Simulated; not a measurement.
# MnPF6, r2SCAN: a self-consistent calculation at fixed positions

Program: an electronic-structure code (development build), plane waves with its own PAW datasets. The cell is a known structure type with other elements put in, at an estimated volume. It was generated, and needn't be a real material.

## Input

Lengths are in Å, energies in eV and positions fractional. Keys for the starting density, mixing and convergence are left out.

```yaml
crystal:
  lattice:
    - [5.37015789, 0.0, 0.0]
    - [-2.68507944, 4.65069626, 0.0]
    - [0.0, -3.1004612, 4.78644147]
  atoms:
    - { symbol: Mn, position: [0.5, 0.0, 0.5] }
    - { symbol: P, position: [0.0, 0.0, 0.0] }
    - { symbol: F, position: [0.3427, 0.4819, 0.2427] }
    - { symbol: F, position: [0.7608, 0.1035, 0.2427] }
    - { symbol: F, position: [0.1392, 0.9, 0.2427] }
    - { symbol: F, position: [0.6573, 0.5181, 0.7573] }
    - { symbol: F, position: [0.2392, 0.8965, 0.7573] }
    - { symbol: F, position: [0.8608, 0.1, 0.7573] }
kpoints:
  mp_grid: { grid: [4, 5, 4], shift: [0.5, 0.0, 0.0] }
magnetization:
  spin_polarized: false
scf:
  occupations: { method: fermi_dirac, width: 0.1208 }
  lower_state_search: "off"
hamiltonian:
  pseudopotentials: { kind: paw }
  xc: r2scan
basis:
  ecutwfc: 500
```

## Result

- Free energy: -9518.5250 eV per cell, -1189.8156 eV per atom (its zero depends on the PAW datasets)
- Energy extrapolated to zero smearing: -9518.3205 eV per cell
- Valence electrons: 62
- k-points at the start of the run: 40
- Spin: not polarised

Electrons near each atom are the smooth valence density's integral over a sphere (radii in Å: Mn 1.40, P 1.39, F 0.96). The spheres may overlap, only waves up to 11 Å⁻¹ are summed, and the values aren't ionic charges.

| Atom | Electrons |
|---|---|
| Mn 1 | 14.01 |
| P 2 | 4.62 |
| F 3 | 6.68 |
| F 4 | 6.68 |
| F 5 | 6.68 |
| F 6 | 6.68 |
| F 7 | 6.68 |
| F 8 | 6.68 |

Long-wave Fourier components of the smooth valence density, as its integral over the cell times exp(-iG·r), in electrons:

| h k l | d, Å | Re | Im |
|---|---|---|---|
| 0 0 1 | 4.786 | -7.77 | 0.00 |
| 1 0 0 | 4.424 | -7.45 | 0.00 |
| 0 1 -1 | 4.424 | -7.45 | 0.00 |
| 1 -1 0 | 4.424 | -7.45 | 0.00 |
| 1 0 -1 | 3.903 | 21.1 | 0.00 |
| 1 -1 1 | 3.903 | 21.1 | 0.00 |
| 0 1 0 | 3.903 | 21.1 | 0.00 |
| 0 1 -2 | 2.842 | 4.75 | 0.00 |
| 1 0 1 | 2.842 | 4.75 | 0.00 |
| 1 -1 -1 | 2.842 | 4.75 | 0.00 |
| 2 -1 0 | 2.685 | -2.69 | 0.00 |
| 1 1 -1 | 2.685 | -2.69 | 0.00 |
| 1 -2 1 | 2.685 | -2.69 | 0.00 |
| 0 1 1 | 2.443 | -9.12 | 0.00 |

This state isn't known to be the ground state.
